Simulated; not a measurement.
# Sr4Cu6S4O4, PBE +U: a self-consistent calculation at fixed positions

Program: an electronic-structure code (development build), plane waves with its own PAW datasets. The cell matches entry 1521705 of the Crystallography Open Database, at 1.024 times its volume per atom.

## Input

Lengths are in Å, energies in eV and positions fractional. Keys for the starting density, mixing and convergence are left out.

```yaml
crystal:
  lattice:
    - [0.0, 0.0, 18.37196612]
    - [-3.95323776, 3.95323776, 0.0]
    - [1.97661888, 1.97661888, -9.18598306]
  atoms:
    - { symbol: Sr, position: [0.0921, 0.5, 0.0] }
    - { symbol: Sr, position: [0.5921, 0.0, 0.0] }
    - { symbol: Sr, position: [0.4079, 0.0, 0.0] }
    - { symbol: Sr, position: [0.9079, 0.5, 0.0] }
    - { symbol: Cu, position: [0.0, 0.0, 0.0] }
    - { symbol: Cu, position: [0.5, 0.5, 0.0] }
    - { symbol: S, position: [0.171, 0.0, 0.0] }
    - { symbol: S, position: [0.671, 0.5, 0.0] }
    - { symbol: S, position: [0.329, 0.5, 0.0] }
    - { symbol: S, position: [0.829, 0.0, 0.0] }
    - { symbol: Cu, position: [0.0, 0.25, 0.5] }
    - { symbol: Cu, position: [0.5, 0.75, 0.5] }
    - { symbol: Cu, position: [0.0, 0.75, 0.5] }
    - { symbol: Cu, position: [0.5, 0.25, 0.5] }
    - { symbol: O, position: [0.25, 0.75, 0.5] }
    - { symbol: O, position: [0.75, 0.25, 0.5] }
    - { symbol: O, position: [0.25, 0.25, 0.5] }
    - { symbol: O, position: [0.75, 0.75, 0.5] }
kpoints:
  mp_grid: { grid: [4, 3, 6], shift: [0.5, 0.0, 0.0] }
magnetization:
  spin_polarized: true
scf:
  occupations: { method: fermi_dirac }
hamiltonian:
  pseudopotentials: { kind: paw }
  xc: pbe
  hubbard: { projectors: atomic, sites: [{ species: Cu, l: d, u_eff: 2.65 }] }
basis:
  ecutwfc: 420
```

## Result

- Free energy: -59818.3396 eV per cell, -3323.2411 eV per atom (its zero depends on the PAW datasets)
- Energy extrapolated to zero smearing: -59818.2947 eV per cell
- Valence electrons: 202
- k-points at the start of the run: 24
- Spin: collinear, with every site's spin moment under 0.01 μB

Electrons near each atom are the smooth valence density's integral over a sphere (radii in Å: Sr 1.40, Cu 1.40, S 1.32, O 0.95). The spheres may overlap, only waves up to 11 Å⁻¹ are summed, and the values aren't ionic charges.

| Atom | Electrons |
|---|---|
| Sr 1 | 8.10 |
| Sr 2 | 8.10 |
| Sr 3 | 8.10 |
| Sr 4 | 8.10 |
| Cu 5 | 19.00 |
| Cu 6 | 19.00 |
| S 7 | 5.42 |
| S 8 | 5.42 |
| S 9 | 5.42 |
| S 10 | 5.42 |
| Cu 11 | 18.53 |
| Cu 12 | 18.53 |
| Cu 13 | 18.53 |
| Cu 14 | 18.53 |
| O 15 | 5.67 |
| O 16 | 5.67 |
| O 17 | 5.67 |
| O 18 | 5.67 |

Long-wave Fourier components of the smooth valence density, as its integral over the cell times exp(-iG·r), in electrons:

| h k l | d, Å | Re | Im |
|---|---|---|---|
| 2 0 -1 | 9.186 | -10.9 | 0.00 |
| 4 0 -2 | 4.593 | 96.8 | 0.00 |
| 1 1 0 | 3.865 | 18.8 | 0.00 |
| 1 1 -1 | 3.865 | 18.8 | 0.00 |
| 1 -1 0 | 3.865 | 18.8 | 0.00 |
| 1 -1 -1 | 3.865 | 18.8 | 0.00 |
| 3 1 -2 | 3.321 | 21.2 | 0.00 |
| 3 1 -1 | 3.321 | 21.2 | 0.00 |
| 3 -1 -2 | 3.321 | 21.2 | 0.00 |
| 3 -1 -1 | 3.321 | 21.2 | 0.00 |
| 6 0 -3 | 3.062 | -18.6 | 0.00 |
| 0 0 1 | 2.795 | -19.3 | 0.00 |
| 0 2 0 | 2.795 | -19.3 | 0.00 |
| 5 1 -3 | 2.691 | 48.2 | 0.00 |

This state isn't known to be the ground state.
